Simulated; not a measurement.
# RbSbF6, PBEsol with spin-orbit coupling: a self-consistent calculation at fixed positions

Program: an electronic-structure code (development build), plane waves with its own PAW datasets. The cell is a known structure type with other elements put in, at an estimated volume, with no exact symmetry. It was generated, and needn't be a real material.

## Input

Lengths are in Å, energies in eV and positions fractional. Keys for the starting density, mixing and convergence are left out.

```yaml
crystal:
  lattice:
    - [3.75519537, 2.01881966, 2.6654683]
    - [-3.9707502, 2.29469855, 2.74623403]
    - [0.13114074, -4.29934953, 2.6941106]
  atoms:
    - { symbol: Rb, position: [0.487177, 0.520633, 0.508444] }
    - { symbol: Sb, position: [0.01776, 0.005268, 0.006366] }
    - { symbol: F, position: [0.202916, 0.283024, 0.925407] }
    - { symbol: F, position: [0.924523, 0.18511, 0.285012] }
    - { symbol: F, position: [0.288091, 0.915058, 0.206597] }
    - { symbol: F, position: [0.816785, 0.722079, 0.083164] }
    - { symbol: F, position: [0.093749, 0.792521, 0.717293] }
    - { symbol: F, position: [0.720905, 0.092614, 0.788593] }
kpoints:
  mp_grid: { grid: [4, 4, 4], shift: [0.5, 0.5, 0.5] }
magnetization:
  noncollinear: true
  spin_orbit: true
scf:
  occupations: { method: fermi_dirac }
hamiltonian:
  pseudopotentials: { kind: paw_fr }
  xc: pbesol
basis:
  ecutwfc: 420
```

## Result

- Free energy: -14432.9303 eV per cell, -1804.1163 eV per atom (its zero depends on the PAW datasets)
- Energy extrapolated to zero smearing: -14432.9303 eV per cell
- Valence electrons: 66
- k-points at the start of the run: 32
- Spin: spinor wavefunctions, with every site's spin moment under 0.01 μB

Electrons near each atom are the smooth valence density's integral over a sphere (radii in Å: Rb 1.40, Sb 1.40, F 0.96). The spheres may overlap, only waves up to 11 Å⁻¹ are summed, and the values aren't ionic charges.

| Atom | Electrons |
|---|---|
| Rb 1 | 7.43 |
| Sb 2 | 15.61 |
| F 3 | 6.83 |
| F 4 | 6.86 |
| F 5 | 6.80 |
| F 6 | 6.80 |
| F 7 | 6.78 |
| F 8 | 6.72 |

Long-wave Fourier components of the smooth valence density, as the integral over the cell of the density times exp(-iG·r), in electrons:

| h k l | d, Å | Re | Im |
|---|---|---|---|
| 0 1 0 | 5.278 | 18.2 | 0.57 |
| 0 0 1 | 5.038 | 17.1 | -0.32 |
| 1 0 0 | 4.991 | 18.0 | -2.59 |
| 0 1 -1 | 3.874 | 14.6 | 0.51 |
| 1 -1 0 | 3.855 | 15.0 | 0.19 |
| 1 0 -1 | 3.642 | 15.9 | 0.01 |
| 1 0 1 | 3.456 | 15.1 | -2.16 |
| 0 1 1 | 3.451 | 14.8 | -2.54 |
| 1 1 0 | 3.434 | 15.7 | -0.79 |
| 1 -1 1 | 3.128 | 11.4 | -3.80 |
| 1 -1 -1 | 2.998 | 11.2 | -0.51 |
| 1 1 -1 | 2.996 | 10.1 | -1.04 |
| 1 1 1 | 2.701 | -20.5 | 0.01 |
| 0 2 0 | 2.639 | -1.64 | -2.42 |

This state isn't known to be the ground state.
